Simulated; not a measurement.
# Cl6K2TiBaF6Cr, PBE: a self-consistent calculation at fixed positions

Program: an electronic-structure code (development build), plane waves with its own PAW datasets. The cell is a stack of two films. It was generated, and needn't be a real material.

## Input

Lengths are in Å, energies in eV and positions fractional. Keys for the starting density, mixing and convergence are left out.

```yaml
crystal:
  lattice:
    - [6.879477, -0.107927, -0.038377]
    - [2.807412, 6.051892, 0.029363]
    - [-0.05588, 0.073553, 9.582788]
  atoms:
    - { symbol: Cl, position: [0.20497, 0.509953, 0.15344] }
    - { symbol: Cl, position: [0.852325, 0.678835, 0.437886] }
    - { symbol: Cl, position: [0.862691, 0.192915, 0.450854] }
    - { symbol: Cl, position: [0.179414, 0.046891, 0.171727] }
    - { symbol: Cl, position: [0.340624, 0.183888, 0.44895] }
    - { symbol: Cl, position: [0.702992, 0.511153, 0.168954] }
    - { symbol: K, position: [0.337311, 0.689061, 0.465091] }
    - { symbol: K, position: [0.680763, 0.035915, 0.162532] }
    - { symbol: Ti, position: [0.014984, 0.341198, 0.311978] }
    - { symbol: Ba, position: [0.035594, 0.937639, 0.875153] }
    - { symbol: F, position: [0.752208, 0.641235, 0.83263] }
    - { symbol: F, position: [0.282312, 0.524649, 0.740572] }
    - { symbol: F, position: [0.644807, 0.189581, 0.740893] }
    - { symbol: F, position: [0.333925, 0.213752, 0.900882] }
    - { symbol: F, position: [0.039143, 0.307977, 0.693267] }
    - { symbol: F, position: [0.403255, 0.958774, 0.697488] }
    - { symbol: Cr, position: [0.361748, 0.231192, 0.736163] }
kpoints:
  mp_grid: { grid: [3, 3, 2], shift: [0.5, 0.5, 0.5] }
magnetization:
  spin_polarized: false
scf:
  occupations: { method: fermi_dirac }
  lower_state_search: "off"
hamiltonian:
  pseudopotentials: { kind: paw }
  xc: pbe
basis:
  ecutwfc: 420
```

## Result

- Free energy: -26247.0103 eV per cell, -1543.9418 eV per atom (its zero depends on the PAW datasets)
- Energy extrapolated to zero smearing: -26246.7890 eV per cell
- Valence electrons: 138
- k-points at the start of the run: 9
- Spin: not polarised

Electrons near each atom are the smooth valence density's integral over a sphere (radii in Å: Cl 1.28, K 1.40, Ti 1.40, Ba 1.40, F 0.96, Cr 1.40). The spheres may overlap, only waves up to 11 Å⁻¹ are summed, and the values aren't ionic charges.

| Atom | Electrons |
|---|---|
| Cl 1 | 6.20 |
| Cl 2 | 6.20 |
| Cl 3 | 6.26 |
| Cl 4 | 6.28 |
| Cl 5 | 6.24 |
| Cl 6 | 6.21 |
| K 7 | 7.78 |
| K 8 | 7.79 |
| Ti 9 | 11.09 |
| Ba 10 | 7.23 |
| F 11 | 6.54 |
| F 12 | 6.71 |
| F 13 | 6.68 |
| F 14 | 6.81 |
| F 15 | 6.61 |
| F 16 | 6.70 |
| Cr 17 | 15.50 |

Long-wave Fourier components of the smooth valence density, as its integral over the cell times exp(-iG·r), in electrons:

| h k l | d, Å | Re | Im |
|---|---|---|---|
| 0 0 1 | 9.582 | -8.00 | 13.3 |
| 1 0 0 | 6.285 | 1.47 | -18.2 |
| 0 1 0 | 6.095 | -0.61 | -30.1 |
| 1 1 0 | 5.679 | -23.1 | -0.88 |
| 1 0 -1 | 5.296 | -15.9 | 21.7 |
| 1 0 1 | 5.216 | 12.2 | -15.1 |
| 0 1 1 | 5.178 | 13.7 | 9.17 |
| 0 1 -1 | 5.108 | -3.78 | -3.63 |
| 1 1 -1 | 4.888 | 12.9 | 16.6 |
| 1 1 1 | 4.883 | -12.4 | -1.12 |
| 0 0 2 | 4.791 | -34.3 | 5.58 |
| 1 0 -2 | 3.841 | 6.58 | -4.87 |
| 0 1 2 | 3.794 | 0.76 | 17.1 |
| 1 0 2 | 3.780 | 1.40 | 15.1 |

This state isn't known to be the ground state.
